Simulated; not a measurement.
# RuSr2H6, a composed functional: a self-consistent calculation at fixed positions

Program: an electronic-structure code (development build), plane waves with its own PAW datasets. The cell is strained, with displaced atoms. It was generated, and needn't be a real material.

## Input

Lengths are in Å, energies in eV and positions fractional. Keys for the starting density, mixing and convergence are left out.

```yaml
crystal:
  lattice:
    - [-0.046582, 3.709632, 3.619621]
    - [3.714993, -0.012387, 3.585426]
    - [3.753092, 3.713536, -0.050486]
  atoms:
    - { symbol: Ru, position: [0.974287, 0.026627, 0.984701] }
    - { symbol: Sr, position: [0.251937, 0.224859, 0.240967] }
    - { symbol: Sr, position: [0.774505, 0.727496, 0.75189] }
    - { symbol: H, position: [0.789649, 0.212828, 0.204068] }
    - { symbol: H, position: [0.252819, 0.757523, 0.246003] }
    - { symbol: H, position: [0.230573, 0.761903, 0.759294] }
    - { symbol: H, position: [0.770629, 0.258655, 0.794002] }
    - { symbol: H, position: [0.215051, 0.218544, 0.767266] }
    - { symbol: H, position: [0.793669, 0.777098, 0.219847] }
kpoints:
  mp_grid: { grid: [3, 3, 3], shift: [0, 0, 0] }
magnetization:
  spin_polarized: false
scf:
  occupations: { method: fermi_dirac }
hamiltonian:
  pseudopotentials: { kind: paw }
  xc:
    exchange: pbe
    correlation: pbe
    exx: { coeff: 0.274, omega: 0.213 }
total_charge: 1
basis:
  ecutwfc: 420
```

## Result

The hybrid ran on the mesh above. Its free energy and density were then corrected to a 4×4×4 mesh, by adding the change that a PBE run showed between the two meshes.

- Free energy: -13081.5572 eV per cell, -1453.5064 eV per atom (its zero depends on the PAW datasets)
- Valence electrons: 41
- k-points at the start of the run: 14
- Spin: not polarised

Electrons near each atom are the smooth valence density's integral over a sphere (radii in Å: Ru 1.40, Sr 1.40, H 0.66). The spheres may overlap, only waves up to 11 Å⁻¹ are summed, and the values aren't ionic charges.

| Atom | Electrons |
|---|---|
| Ru 1 | 15.90 |
| Sr 2 | 8.01 |
| Sr 3 | 8.02 |
| H 4 | 0.79 |
| H 5 | 0.62 |
| H 6 | 0.66 |
| H 7 | 0.83 |
| H 8 | 0.74 |
| H 9 | 0.75 |

Long-wave Fourier components of the smooth valence density, as its integral over the cell times exp(-iG·r), in electrons:

| h k l | d, Å | Re | Im |
|---|---|---|---|
| 0 0 1 | 4.308 | 13.6 | 1.18 |
| 1 0 0 | 4.301 | 14.0 | 1.80 |
| 0 1 0 | 4.249 | 12.8 | -2.00 |
| 1 1 1 | 4.230 | 11.9 | 0.90 |
| 0 1 1 | 3.757 | 1.59 | -3.37 |
| 1 0 1 | 3.718 | 1.26 | 4.07 |
| 1 1 0 | 3.627 | 1.73 | -1.00 |
| 1 -1 0 | 2.646 | 14.4 | 1.09 |
| 1 0 -1 | 2.640 | 15.0 | 0.10 |
| 1 1 2 | 2.639 | 14.9 | 2.63 |
| 0 1 -1 | 2.602 | 14.5 | -1.34 |
| 2 1 1 | 2.590 | 14.5 | 2.68 |
| 1 2 1 | 2.580 | 14.4 | 0.37 |
| 1 -1 -1 | 2.271 | 6.04 | 1.80 |

This state isn't known to be the ground state.
